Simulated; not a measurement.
# Na3Ag, PBE: a self-consistent calculation at fixed positions

Program: an electronic-structure code (development build), plane waves with its own PAW datasets. The cell is a crystal's, with a point defect. It was generated, and needn't be a real material.

## Input

Lengths are in Å, energies in eV and positions fractional. Keys for the starting density, mixing and convergence are left out.

```yaml
crystal:
  lattice:
    - [4.632213, 0.011458, 0.055006]
    - [0.011458, 4.617188, -0.002247]
    - [0.055006, -0.002247, 4.775367]
  atoms:
    - { symbol: Na, position: [0.003143, 0.008038, 0.013407] }
    - { symbol: Na, position: [0.982284, 0.499805, 0.502487] }
    - { symbol: Ag, position: [0.487663, 0.97274, 0.474289] }
    - { symbol: Na, position: [0.484895, 0.493075, 0.018098] }
kpoints:
  mp_grid: { grid: [4, 4, 4], shift: [0.5, 0.0, 0.0] }
magnetization:
  spin_polarized: false
scf:
  occupations: { method: fermi_dirac }
  lower_state_search: "off"
hamiltonian:
  pseudopotentials: { kind: paw }
  xc: pbe
basis:
  ecutwfc: 420
```

## Result

- Free energy: -12049.6845 eV per cell, -3012.4211 eV per atom (its zero depends on the PAW datasets)
- Energy extrapolated to zero smearing: -12049.6647 eV per cell
- Valence electrons: 46
- k-points at the start of the run: 32
- Spin: not polarised

Electrons near each atom are the smooth valence density's integral over a sphere (radii in Å: Na 1.40, Ag 1.40). The spheres may overlap, only waves up to 11 Å⁻¹ are summed, and the values aren't ionic charges.

| Atom | Electrons |
|---|---|
| Na 1 | 8.30 |
| Na 2 | 8.29 |
| Ag 3 | 17.96 |
| Na 4 | 8.30 |

Long-wave Fourier components of the smooth valence density, as its integral over the cell times exp(-iG·r), in electrons:

| h k l | d, Å | Re | Im |
|---|---|---|---|
| 0 0 1 | 4.774 | -8.23 | -4.00 |
| 1 0 0 | 4.631 | -8.21 | -1.26 |
| 0 1 0 | 4.617 | 8.00 | 1.99 |
| 1 0 1 | 3.364 | 6.31 | 1.99 |
| 0 1 -1 | 3.321 | -6.55 | -0.85 |
| 0 1 1 | 3.317 | -5.92 | -4.97 |
| 1 0 -1 | 3.286 | 6.69 | -2.98 |
| 1 1 0 | 3.278 | -6.17 | -3.61 |
| 1 -1 0 | 3.262 | -6.42 | 1.07 |
| 1 1 1 | 2.723 | 29.7 | 4.46 |
| 1 -1 1 | 2.715 | 30.6 | 0.66 |
| 1 1 -1 | 2.683 | 30.2 | 3.47 |
| 1 -1 -1 | 2.672 | 29.9 | -0.36 |
| 0 0 2 | 2.387 | 27.5 | 0.75 |

This state isn't known to be the ground state.
